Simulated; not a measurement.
# Pt2CdSr2, a composed functional: a self-consistent calculation at fixed positions

Program: an electronic-structure code (development build), plane waves with its own PAW datasets. The cell is strained, with displaced atoms. It was generated, and needn't be a real material.

## Input

Lengths are in Å, energies in eV and positions fractional. Keys for the starting density, mixing and convergence are left out.

```yaml
crystal:
  lattice:
    - [-2.25278, 3.015805, 4.511613]
    - [4.540246, -0.006877, 0.021657]
    - [2.243828, 2.966527, -4.484222]
  atoms:
    - { symbol: Pt, position: [0.764204, 0.458446, 0.696419] }
    - { symbol: Pt, position: [0.265629, 0.458212, 0.272544] }
    - { symbol: Cd, position: [0.03999, 0.00917, 0.043657] }
    - { symbol: Sr, position: [0.716754, 0.155088, 0.33209] }
    - { symbol: Sr, position: [0.356558, 0.773481, 0.750474] }
kpoints:
  mp_grid: { grid: [2, 3, 2], shift: [0, 0, 0] }
magnetization:
  spin_polarized: false
scf:
  occupations: { method: fermi_dirac }
hamiltonian:
  pseudopotentials: { kind: paw }
  xc: { preset: r2scan0, exx: 0.246 }
basis:
  ecutwfc: 500
```

## Result

The hybrid ran on the mesh above. Its free energy and density were then corrected to a 4×5×4 mesh, by adding the change that an r2SCAN run showed between the two meshes.

- Free energy: -40447.5270 eV per cell, -8089.5054 eV per atom (its zero depends on the PAW datasets)
- Valence electrons: 76
- k-points at the start of the run: 8
- Spin: not polarised

Electrons near each atom are the smooth valence density's integral over a sphere (radii in Å: Pt 1.40, Cd 1.40, Sr 1.40). The spheres may overlap, only waves up to 11 Å⁻¹ are summed, and the values aren't ionic charges.

| Atom | Electrons |
|---|---|
| Pt 1 | 17.05 |
| Pt 2 | 17.10 |
| Cd 3 | 18.97 |
| Sr 4 | 8.12 |
| Sr 5 | 8.06 |

Long-wave Fourier components of the smooth valence density, as its integral over the cell times exp(-iG·r), in electrons:

| h k l | d, Å | Re | Im |
|---|---|---|---|
| 1 0 0 | 5.006 | 10.5 | -2.81 |
| 0 0 1 | 4.964 | 5.76 | -4.40 |
| 1 0 -1 | 4.508 | 33.8 | -5.29 |
| 0 1 0 | 4.071 | -6.21 | -7.01 |
| 1 -1 -1 | 4.040 | -4.20 | 12.2 |
| 1 -1 0 | 3.622 | 4.75 | 2.00 |
| 0 1 1 | 3.611 | 8.70 | -2.37 |
| 1 0 1 | 2.991 | -1.53 | -11.1 |
| 1 1 0 | 2.837 | 18.4 | -3.93 |
| 0 1 -1 | 2.826 | 23.5 | 6.81 |
| 2 -1 -1 | 2.821 | 14.4 | -2.37 |
| 1 -1 -2 | 2.800 | 27.0 | 0.03 |
| 2 0 -1 | 2.696 | 23.5 | -5.52 |
| 1 0 -2 | 2.676 | 9.70 | 7.96 |

This state isn't known to be the ground state.
